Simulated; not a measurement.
# Ir2Sb2Dy2Zr2Zn2Cu4, PBE: a self-consistent calculation at fixed positions

Program: an electronic-structure code (development build), plane waves with its own PAW datasets. The cell is a stack of two films. It was generated, and needn't be a real material.

## Input

Lengths are in Å, energies in eV and positions fractional. Keys for the starting density, mixing and convergence are left out.

```yaml
crystal:
  lattice:
    - [4.605044, 0.009657, -0.026709]
    - [0.009657, 4.572774, -0.009959]
    - [-0.078196, -0.029157, 13.396575]
  atoms:
    - { symbol: Ir, position: [0.501665, 0.606283, 0.060486] }
    - { symbol: Ir, position: [0.973796, 0.133404, 0.321671] }
    - { symbol: Sb, position: [0.000781, 0.649462, 0.196106] }
    - { symbol: Sb, position: [0.518247, 0.133368, 0.443521] }
    - { symbol: Dy, position: [0.470804, 0.119566, 0.18941] }
    - { symbol: Dy, position: [0.974639, 0.631932, 0.451016] }
    - { symbol: Zr, position: [0.691554, 0.920154, 0.713549] }
    - { symbol: Zr, position: [0.17868, 0.37143, 0.938143] }
    - { symbol: Zn, position: [0.208056, 0.439556, 0.708849] }
    - { symbol: Zn, position: [0.675937, 0.912859, 0.942905] }
    - { symbol: Cu, position: [0.166142, 0.936828, 0.598948] }
    - { symbol: Cu, position: [0.717592, 0.423516, 0.824943] }
    - { symbol: Cu, position: [0.681755, 0.379825, 0.589894] }
    - { symbol: Cu, position: [0.19082, 0.918273, 0.821469] }
kpoints:
  mp_grid: { grid: [4, 4, 2], shift: [0.0, 0.0, 0.0] }
magnetization:
  spin_polarized: false
scf:
  occupations: { method: fermi_dirac }
  lower_state_search: "off"
hamiltonian:
  pseudopotentials: { kind: paw }
  xc: pbe
basis:
  ecutwfc: 420
```

## Result

- Free energy: -99551.7628 eV per cell, -7110.8402 eV per atom (its zero depends on the PAW datasets)
- Energy extrapolated to zero smearing: -99550.9189 eV per cell
- Valence electrons: 228
- k-points at the start of the run: 20
- Spin: not polarised

Electrons near each atom are the smooth valence density's integral over a sphere (radii in Å: Ir 1.40, Sb 1.40, Dy 1.40, Zr 1.40, Zn 1.40, Cu 1.40). The spheres may overlap, only waves up to 11 Å⁻¹ are summed, and the values aren't ionic charges.

| Atom | Electrons |
|---|---|
| Ir 1 | 16.09 |
| Ir 2 | 16.02 |
| Sb 3 | 13.11 |
| Sb 4 | 13.26 |
| Dy 5 | 17.98 |
| Dy 6 | 18.05 |
| Zr 7 | 10.02 |
| Zr 8 | 10.08 |
| Zn 9 | 11.19 |
| Zn 10 | 11.44 |
| Cu 11 | 18.51 |
| Cu 12 | 18.56 |
| Cu 13 | 18.65 |
| Cu 14 | 18.59 |

Long-wave Fourier components of the smooth valence density, as its integral over the cell times exp(-iG·r), in electrons:

| h k l | d, Å | Re | Im |
|---|---|---|---|
| 0 0 1 | 13.396 | -10.3 | 21.8 |
| 0 0 2 | 6.698 | -8.49 | -0.44 |
| 1 0 0 | 4.605 | 2.86 | 4.39 |
| 0 1 0 | 4.573 | 4.07 | -5.10 |
| 0 0 3 | 4.465 | -26.1 | 9.86 |
| 1 0 -1 | 4.370 | -26.4 | -2.83 |
| 1 0 1 | 4.339 | -22.9 | -4.71 |
| 0 1 -1 | 4.333 | -3.12 | 18.2 |
| 0 1 1 | 4.322 | -12.1 | 5.11 |
| 1 0 -2 | 3.815 | -4.09 | -13.6 |
| 0 1 -2 | 3.784 | -19.6 | 3.63 |
| 1 0 2 | 3.774 | -21.5 | 31.0 |
| 0 1 2 | 3.769 | -8.21 | 18.5 |
| 0 0 4 | 3.349 | -13.2 | 1.57 |

This state isn't known to be the ground state.
